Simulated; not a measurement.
# Nb, a composed functional: a self-consistent calculation at fixed positions

Program: an electronic-structure code (development build), plane waves with its own PAW datasets. The system is an isolated atom, molecule or cluster in a periodic box.

## Input

Lengths are in Å, energies in eV and positions fractional. Keys for the starting density, mixing and convergence are left out.

```yaml
crystal:
  lattice:
    - [7.547628, 0.0, 0.0]
    - [0.0, 7.547628, 0.0]
    - [0.0, 0.0, 7.547628]
  atoms:
    - { symbol: Nb, position: [0.5, 0.5, 0.5], spin: 5.0 }
kpoints:
  mp_grid: { grid: [1, 1, 1], shift: [0.0, 0.0, 0.0] }
magnetization:
  spin_polarized: true
scf:
  occupations: { method: fermi_dirac }
hamiltonian:
  pseudopotentials: { kind: paw }
  xc: { exchange: r2scan, correlation: pbesol }
basis:
  ecutwfc: 500
```

## Result

- Free energy: -4564.3467 eV per cell, -4564.3467 eV per atom (its zero depends on the PAW datasets)
- Energy extrapolated to zero smearing: -4564.3336 eV per cell
- Valence electrons: 13
- k-points at the start of the run: 1 (the crystal's symmetry wasn't imposed)
- Spin: collinear
- Total spin moment of the cell: about 5.0 μB

Electrons near each atom are the smooth valence density's integral over a sphere (radii in Å: Nb 1.40). The spheres may overlap, only waves up to 11 Å⁻¹ are summed, and the values aren't ionic charges. The spin moments are the program's own, from other spheres that don't overlap.

| Atom | Electrons | Spin moment, μB |
|---|---|---|
| Nb 1 | 11.11 | 4.93 |

Long-wave Fourier components of the smooth valence density, as its integral over the cell times exp(-iG·r), in electrons:

| h k l | d, Å | Re | Im |
|---|---|---|---|
| 0 0 1 | 7.548 | -11.5 | 0.00 |
| 0 1 0 | 7.548 | -11.5 | 0.00 |
| 1 0 0 | 7.548 | -11.5 | 0.00 |
| 0 1 1 | 5.337 | 10.3 | 0.00 |
| 0 1 -1 | 5.337 | 10.2 | 0.00 |
| 1 0 1 | 5.337 | 10.2 | 0.00 |
| 1 0 -1 | 5.337 | 10.3 | 0.00 |
| 1 1 0 | 5.337 | 10.2 | 0.00 |
| 1 -1 0 | 5.337 | 10.3 | 0.00 |
| 1 1 1 | 4.358 | -9.22 | 0.00 |
| 1 1 -1 | 4.358 | -9.22 | 0.00 |
| 1 -1 1 | 4.358 | -9.22 | 0.00 |
| 1 -1 -1 | 4.358 | -9.43 | 0.00 |
| 0 0 2 | 3.774 | 8.50 | 0.00 |

This state isn't known to be the ground state.
